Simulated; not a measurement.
# Ge2Ni2O8, r2SCAN: a self-consistent calculation at fixed positions

Program: an electronic-structure code (development build), plane waves with its own PAW datasets. The cell is a known structure type with other elements put in, at an estimated volume. It was generated, and needn't be a real material.

## Input

Lengths are in Å, energies in eV and positions fractional. Keys for the starting density, mixing and convergence are left out.

```yaml
crystal:
  lattice:
    - [-3.25659803, 3.25659803, 2.93930672]
    - [3.25659803, -3.25659803, 2.93930672]
    - [3.25659803, 3.25659803, -2.93930672]
  atoms:
    - { symbol: Ge, position: [0.375, 0.625, 0.75] }
    - { symbol: Ge, position: [0.625, 0.375, 0.25] }
    - { symbol: Ni, position: [0.875, 0.125, 0.75] }
    - { symbol: Ni, position: [0.125, 0.875, 0.25] }
    - { symbol: O, position: [0.2627, 0.1964, 0.0663] }
    - { symbol: O, position: [0.1964, 0.6301, 0.9337] }
    - { symbol: O, position: [0.6301, 0.1964, 0.4337] }
    - { symbol: O, position: [0.1964, 0.2627, 0.5663] }
    - { symbol: O, position: [0.7373, 0.8036, 0.9337] }
    - { symbol: O, position: [0.8036, 0.7373, 0.4337] }
    - { symbol: O, position: [0.3699, 0.8036, 0.5663] }
    - { symbol: O, position: [0.8036, 0.3699, 0.0663] }
kpoints:
  mp_grid: { grid: [4, 4, 4], shift: [0.0, 0.0, 0.0] }
magnetization:
  spin_polarized: false
scf:
  occupations: { method: fermi_dirac }
  lower_state_search: "off"
hamiltonian:
  pseudopotentials: { kind: paw }
  xc: r2scan
basis:
  ecutwfc: 500
```

## Result

- Free energy: -24827.3247 eV per cell, -2068.9437 eV per atom (its zero depends on the PAW datasets)
- Energy extrapolated to zero smearing: -24827.1765 eV per cell
- Valence electrons: 112
- k-points at the start of the run: 13
- Spin: not polarised

Electrons near each atom are the smooth valence density's integral over a sphere (radii in Å: Ge 1.40, Ni 1.38, O 0.95). The spheres may overlap, only waves up to 11 Å⁻¹ are summed, and the values aren't ionic charges.

| Atom | Electrons |
|---|---|
| Ge 1 | 17.47 |
| Ge 2 | 17.47 |
| Ni 3 | 17.23 |
| Ni 4 | 17.23 |
| O 5 | 5.82 |
| O 6 | 5.82 |
| O 7 | 5.82 |
| O 8 | 5.82 |
| O 9 | 5.82 |
| O 10 | 5.82 |
| O 11 | 5.82 |
| O 12 | 5.82 |

Long-wave Fourier components of the smooth valence density, as its integral over the cell times exp(-iG·r), in electrons:

| h k l | d, Å | Re | Im |
|---|---|---|---|
| 0 1 0 | 4.364 | 4.71 | 0.00 |
| 0 1 -1 | 4.364 | -4.71 | 0.00 |
| 1 0 0 | 4.364 | 4.71 | 0.00 |
| 1 0 -1 | 4.364 | 4.71 | 0.00 |
| 1 -1 1 | 3.257 | -53.3 | 0.00 |
| 1 -1 -1 | 3.257 | 53.3 | 0.00 |
| 0 1 1 | 2.610 | -4.68 | 0.00 |
| 0 1 -2 | 2.610 | 4.68 | 0.00 |
| 1 0 1 | 2.610 | 4.68 | 0.00 |
| 1 0 -2 | 2.610 | 4.68 | 0.00 |
| 1 -2 0 | 2.610 | 4.68 | 0.00 |
| 1 -2 1 | 2.610 | 4.68 | 0.00 |
| 2 -1 0 | 2.610 | 4.68 | 0.00 |
| 2 -1 -1 | 2.610 | -4.68 | 0.00 |

This state isn't known to be the ground state.
